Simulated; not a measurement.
# BaAg2Hf2, a composed functional: a self-consistent calculation at fixed positions

Program: an electronic-structure code (development build), plane waves with its own PAW datasets. The cell is a known structure type with other elements put in, then strained and with its atoms displaced. It was generated, and needn't be a real material.

## Input

Lengths are in Å, energies in eV and positions fractional. Keys for the starting density, mixing and convergence are left out.

```yaml
crystal:
  lattice:
    - [-0.014581, 4.670589, -0.032563]
    - [4.673276, -0.014581, -0.028662]
    - [2.363164, 2.366422, -5.387693]
  atoms:
    - { symbol: Ba, position: [0.010312, 0.022985, 0.989976] }
    - { symbol: Ag, position: [0.727609, 0.249728, 0.519156] }
    - { symbol: Ag, position: [0.268697, 0.755947, 0.475286] }
    - { symbol: Hf, position: [0.338961, 0.378204, 0.251932] }
    - { symbol: Hf, position: [0.627687, 0.621263, 0.739754] }
kpoints:
  mp_grid: { grid: [4, 4, 4], shift: [0.5, 0.5, 0.0] }
magnetization:
  spin_polarized: false
scf:
  occupations: { method: methfessel_paxton, width: 0.0515 }
  lower_state_search: "off"
hamiltonian:
  pseudopotentials: { kind: paw }
  xc: { exchange: rpbe, correlation: pbe }
basis:
  ecutwfc: 420
```

## Result

- Free energy: -52620.0623 eV per cell, -10524.0125 eV per atom (its zero depends on the PAW datasets)
- Energy extrapolated to zero smearing: -52620.0623 eV per cell
- Valence electrons: 100
- k-points at the start of the run: 32
- Spin: not polarised

Electrons near each atom are the smooth valence density's integral over a sphere (radii in Å: Ba 1.40, Ag 1.40, Hf 1.40). The spheres may overlap, only waves up to 11 Å⁻¹ are summed, and the values aren't ionic charges.

| Atom | Electrons |
|---|---|
| Ba 1 | 7.47 |
| Ag 2 | 18.38 |
| Ag 3 | 18.37 |
| Hf 4 | 24.10 |
| Hf 5 | 24.12 |

Long-wave Fourier components of the smooth valence density, as its integral over the cell times exp(-iG·r), in electrons:

| h k l | d, Å | Re | Im |
|---|---|---|---|
| 0 0 1 | 5.356 | -27.5 | -0.17 |
| 1 0 1 | 4.303 | -26.3 | -4.18 |
| 0 1 1 | 4.303 | -18.5 | -1.24 |
| 0 1 0 | 4.264 | -24.0 | -0.86 |
| 1 0 0 | 4.259 | -23.9 | -3.09 |
| 1 -1 0 | 3.314 | 13.6 | 3.31 |
| 1 1 1 | 3.293 | 13.5 | 4.01 |
| 1 0 2 | 2.856 | 28.9 | 3.87 |
| 0 1 2 | 2.855 | 22.7 | 1.23 |
| 1 1 2 | 2.829 | 27.6 | 0.57 |
| 0 1 -1 | 2.820 | 23.0 | -1.07 |
| 1 -1 1 | 2.820 | 30.3 | 1.99 |
| 1 0 -1 | 2.817 | 36.0 | 1.68 |
| 1 -1 -1 | 2.817 | 20.3 | -0.13 |

This state isn't known to be the ground state.
